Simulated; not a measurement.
# NiTi, PBE0: a self-consistent calculation at fixed positions

Program: an electronic-structure code (development build), plane waves with its own PAW datasets. The cell is a known structure type with other elements put in, at an estimated volume. It was generated, and needn't be a real material.

## Input

Lengths are in Å, energies in eV and positions fractional. Keys for the starting density, mixing and convergence are left out.

```yaml
crystal:
  lattice:
    - [2.949025, 0.0, 0.0]
    - [0.0, 2.949025, 0.0]
    - [0.0, 0.0, 2.949025]
  atoms:
    - { symbol: Ni, position: [0.0, 0.0, 0.0] }
    - { symbol: Ti, position: [0.5, 0.5, 0.5] }
kpoints:
  mp_grid: { grid: [4, 4, 4], shift: [0, 0, 0] }
magnetization:
  spin_polarized: false
scf:
  occupations: { method: fermi_dirac }
hamiltonian:
  pseudopotentials: { kind: paw }
  xc: pbe0
basis:
  ecutwfc: 420
```

## Result

The hybrid ran on the mesh above. Its free energy and density were then corrected to a 6×6×6 mesh, by adding the change that a PBE run showed between the two meshes.

- Free energy: -8337.4782 eV per cell, -4168.7391 eV per atom (its zero depends on the PAW datasets)
- Valence electrons: 30
- k-points at the start of the run: 10
- Spin: not polarised

Electrons near each atom are the smooth valence density's integral over a sphere (radii in Å: Ni 1.38, Ti 1.40). The spheres may overlap, only waves up to 11 Å⁻¹ are summed, and the values aren't ionic charges.

| Atom | Electrons |
|---|---|
| Ni 1 | 18.08 |
| Ti 2 | 11.23 |

Long-wave Fourier components of the smooth valence density, as its integral over the cell times exp(-iG·r), in electrons:

| h k l | d, Å | Re | Im |
|---|---|---|---|
| 0 0 1 | 2.949 | 6.46 | 0.00 |
| 0 1 0 | 2.949 | 6.46 | 0.00 |
| 1 0 0 | 2.949 | 6.46 | 0.00 |
| 0 1 1 | 2.085 | 15.8 | 0.00 |
| 0 1 -1 | 2.085 | 15.8 | 0.00 |
| 1 0 1 | 2.085 | 15.8 | 0.00 |
| 1 0 -1 | 2.085 | 15.8 | 0.00 |
| 1 1 0 | 2.085 | 15.8 | 0.00 |
| 1 -1 0 | 2.085 | 15.8 | 0.00 |
| 1 1 1 | 1.703 | 5.17 | 0.00 |
| 1 1 -1 | 1.703 | 5.17 | 0.00 |
| 1 -1 1 | 1.703 | 5.17 | 0.00 |
| 1 -1 -1 | 1.703 | 5.17 | 0.00 |
| 0 0 2 | 1.474 | 10.5 | 0.00 |

This state isn't known to be the ground state.
